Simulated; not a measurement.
# Mg2Sb2Sr, a composed functional: a self-consistent calculation at fixed positions

Program: an electronic-structure code (development build), plane waves with its own PAW datasets. The cell matches entry 7221201 of the Crystallography Open Database, at 1.004 times its volume per atom.

## Input

Lengths are in Å, energies in eV and positions fractional. Keys for the starting density, mixing and convergence are left out.

```yaml
crystal:
  lattice:
    - [4.70656268, 0.0, 0.0]
    - [-2.35328134, 4.07600345, 0.0]
    - [0.0, 0.0, 7.84093315]
  atoms:
    - { symbol: Mg, position: [0.3333, 0.6667, 0.6286] }
    - { symbol: Mg, position: [0.6667, 0.3333, 0.3714] }
    - { symbol: Sb, position: [0.3333, 0.6667, 0.2571] }
    - { symbol: Sb, position: [0.6667, 0.3333, 0.7429] }
    - { symbol: Sr, position: [0.0, 0.0, 0.0] }
kpoints:
  mp_grid: { grid: [5, 5, 3], shift: [0.0, 0.0, 0.0] }
magnetization:
  spin_polarized: false
scf:
  occupations: { method: fermi_dirac }
  lower_state_search: "off"
hamiltonian:
  pseudopotentials: { kind: paw }
  xc: { exchange: slater, correlation: lda }
basis:
  ecutwfc: 420
```

## Result

- Free energy: -19923.1149 eV per cell, -3984.6230 eV per atom (its zero depends on the PAW datasets)
- Energy extrapolated to zero smearing: -19923.1144 eV per cell
- Valence electrons: 60
- k-points at the start of the run: 24
- Spin: not polarised

Electrons near each atom are the smooth valence density's integral over a sphere (radii in Å: Mg 1.40, Sb 1.40, Sr 1.40). The spheres may overlap, only waves up to 11 Å⁻¹ are summed, and the values aren't ionic charges.

| Atom | Electrons |
|---|---|
| Mg 1 | 8.89 |
| Mg 2 | 8.89 |
| Sb 3 | 13.29 |
| Sb 4 | 13.29 |
| Sr 5 | 8.00 |

Long-wave Fourier components of the smooth valence density, as its integral over the cell times exp(-iG·r), in electrons:

| h k l | d, Å | Re | Im |
|---|---|---|---|
| 0 0 1 | 7.841 | -5.45 | 0.00 |
| 0 1 0 | 4.076 | -12.9 | 0.00 |
| 1 0 0 | 4.076 | -12.9 | 0.00 |
| 1 -1 0 | 4.076 | -12.9 | 0.00 |
| 0 0 2 | 3.921 | -16.3 | 0.00 |
| 0 1 1 | 3.616 | 19.6 | 0.00 |
| 0 1 -1 | 3.616 | 3.01 | 0.00 |
| 1 0 1 | 3.616 | 3.01 | 0.00 |
| 1 0 -1 | 3.616 | 19.6 | 0.00 |
| 1 -1 1 | 3.616 | 19.6 | 0.00 |
| 1 -1 -1 | 3.616 | 3.02 | 0.00 |
| 0 1 2 | 2.826 | 23.6 | 0.00 |
| 0 1 -2 | 2.826 | 2.40 | 0.00 |
| 1 0 2 | 2.826 | 2.40 | 0.00 |

This state isn't known to be the ground state.
